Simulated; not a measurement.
# O10Sb2Na2B2, a composed functional: a self-consistent calculation at fixed positions

Program: an electronic-structure code (development build), plane waves with its own PAW datasets. The cell is a known structure type with other elements put in, at an estimated volume. It was generated, and needn't be a real material.

## Input

Lengths are in Å, energies in eV and positions fractional. Keys for the starting density, mixing and convergence are left out.

```yaml
crystal:
  lattice:
    - [3.240032, 4.287056, 0.0]
    - [3.240032, -4.287056, 0.0]
    - [2.903594, 0.0, -6.327407]
  atoms:
    - { symbol: O, position: [0.0771, 0.9229, 0.25] }
    - { symbol: O, position: [0.9229, 0.0771, 0.75] }
    - { symbol: O, position: [0.6288, 0.7574, 0.578] }
    - { symbol: O, position: [0.2426, 0.3712, 0.922] }
    - { symbol: O, position: [0.3712, 0.2426, 0.422] }
    - { symbol: O, position: [0.7574, 0.6288, 0.078] }
    - { symbol: Sb, position: [0.0, 0.0, 0.0] }
    - { symbol: Sb, position: [0.0, 0.0, 0.5] }
    - { symbol: Na, position: [0.3322, 0.6678, 0.25] }
    - { symbol: Na, position: [0.6678, 0.3322, 0.75] }
    - { symbol: B, position: [0.3137, 0.6863, 0.75] }
    - { symbol: B, position: [0.6863, 0.3137, 0.25] }
    - { symbol: O, position: [0.3108, 0.9072, 0.8845] }
    - { symbol: O, position: [0.0928, 0.6892, 0.6155] }
    - { symbol: O, position: [0.6892, 0.0928, 0.1155] }
    - { symbol: O, position: [0.9072, 0.3108, 0.3845] }
kpoints:
  mp_grid: { grid: [4, 4, 3], shift: [0.0, 0.0, 0.0] }
magnetization:
  spin_polarized: false
scf:
  occupations: { method: fermi_dirac, width: 0.0151 }
  lower_state_search: "off"
hamiltonian:
  pseudopotentials: { kind: paw }
  xc: { exchange: rpw86, correlation: vwn5 }
basis:
  ecutwfc: 420
```

## Result

- Free energy: -22331.8548 eV per cell, -1395.7409 eV per atom (its zero depends on the PAW datasets)
- Energy extrapolated to zero smearing: -22331.8495 eV per cell
- Valence electrons: 114
- k-points at the start of the run: 17
- Spin: not polarised

Electrons near each atom are the smooth valence density's integral over a sphere (radii in Å: O 0.95, Sb 1.40, Na 1.40, B 1.15). The spheres may overlap, only waves up to 11 Å⁻¹ are summed, and the values aren't ionic charges.

| Atom | Electrons |
|---|---|
| O 1 | 5.95 |
| O 2 | 5.95 |
| O 3 | 5.74 |
| O 4 | 5.74 |
| O 5 | 5.74 |
| O 6 | 5.74 |
| Sb 7 | 14.64 |
| Sb 8 | 14.64 |
| Na 9 | 8.50 |
| Na 10 | 8.50 |
| B 11 | 2.97 |
| B 12 | 2.97 |
| O 13 | 5.77 |
| O 14 | 5.77 |
| O 15 | 5.77 |
| O 16 | 5.77 |

Long-wave Fourier components of the smooth valence density, as its integral over the cell times exp(-iG·r), in electrons:

| h k l | d, Å | Re | Im |
|---|---|---|---|
| 0 1 0 | 4.855 | 21.5 | 0.00 |
| 1 0 0 | 4.855 | 21.5 | 0.00 |
| 0 1 1 | 4.713 | 5.86 | 0.00 |
| 1 0 1 | 4.713 | -5.86 | 0.00 |
| 1 -1 0 | 4.287 | 14.8 | 0.00 |
| 1 -1 1 | 3.549 | 2.84 | 0.00 |
| 1 -1 -1 | 3.549 | -2.84 | 0.00 |
| 0 1 -1 | 3.337 | -1.17 | 0.00 |
| 1 0 -1 | 3.337 | 1.17 | 0.00 |
| 0 1 2 | 3.201 | 31.5 | 0.00 |
| 1 0 2 | 3.201 | 31.5 | 0.00 |
| 0 0 2 | 3.164 | 5.30 | 0.00 |
| 1 1 0 | 2.945 | 31.6 | 0.00 |
| 1 1 2 | 2.821 | -6.51 | 0.00 |

This state isn't known to be the ground state.
